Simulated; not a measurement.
# Tl3Lu, HSE06 with spin-orbit coupling: a self-consistent calculation at fixed positions

Program: an electronic-structure code (development build), plane waves with its own PAW datasets. The cell is strained, with displaced atoms. It was generated, and needn't be a real material.

## Input

Lengths are in Å, energies in eV and positions fractional. Keys for the starting density, mixing and convergence are left out.

```yaml
crystal:
  lattice:
    - [4.830872, -0.025982, 0.042031]
    - [-0.025982, 4.724468, 0.143022]
    - [0.042031, 0.143022, 4.761661]
  atoms:
    - { symbol: Tl, position: [0.977338, 0.527568, 0.536795] }
    - { symbol: Tl, position: [0.518347, 0.006235, 0.530542] }
    - { symbol: Tl, position: [0.496425, 0.529131, 0.952667] }
    - { symbol: Lu, position: [0.952613, 0.005274, 0.99848] }
kpoints:
  mp_grid: { grid: [2, 2, 2], shift: [0, 0, 0] }
magnetization:
  noncollinear: true
  spin_orbit: true
scf:
  occupations: { method: gaussian, width: 0.0156 }
hamiltonian:
  pseudopotentials: { kind: paw_fr }
  xc: hse06
basis:
  ecutwfc: 420
```

## Result

The hybrid ran on the mesh above. Its free energy and density were then corrected to a 4×4×4 mesh, by adding the change that a PBE run showed between the two meshes.

- Free energy: -49104.5252 eV per cell, -12276.1313 eV per atom (its zero depends on the PAW datasets)
- Valence electrons: 64
- k-points at the start of the run: 8
- Spin: spinor wavefunctions, with every site's spin moment under 0.01 μB

Electrons near each atom are the smooth valence density's integral over a sphere (radii in Å: Tl 1.40, Lu 1.40). The spheres may overlap, only waves up to 11 Å⁻¹ are summed, and the values aren't ionic charges.

| Atom | Electrons |
|---|---|
| Tl 1 | 11.37 |
| Tl 2 | 11.37 |
| Tl 3 | 11.37 |
| Lu 4 | 22.69 |

Long-wave Fourier components of the smooth valence density, as its integral over the cell times exp(-iG·r), in electrons:

| h k l | d, Å | Re | Im |
|---|---|---|---|
| 1 0 0 | 4.830 | 10.1 | 8.50 |
| 0 0 1 | 4.755 | 11.0 | 7.21 |
| 0 1 0 | 4.718 | 11.3 | 2.41 |
| 0 1 1 | 3.455 | 10.1 | -2.60 |
| 1 0 1 | 3.419 | 9.57 | 1.45 |
| 1 -1 0 | 3.395 | 9.60 | 5.70 |
| 1 0 -1 | 3.358 | 10.4 | 5.01 |
| 1 1 0 | 3.356 | 9.68 | 4.99 |
| 0 1 -1 | 3.252 | 11.2 | 1.99 |
| 1 1 1 | 2.816 | 34.5 | 1.50 |
| 1 -1 -1 | 2.804 | 33.8 | 8.66 |
| 1 -1 1 | 2.724 | 32.6 | 7.24 |
| 1 1 -1 | 2.672 | 32.6 | 2.78 |
| 2 0 0 | 2.415 | 27.6 | 8.85 |

This state isn't known to be the ground state.
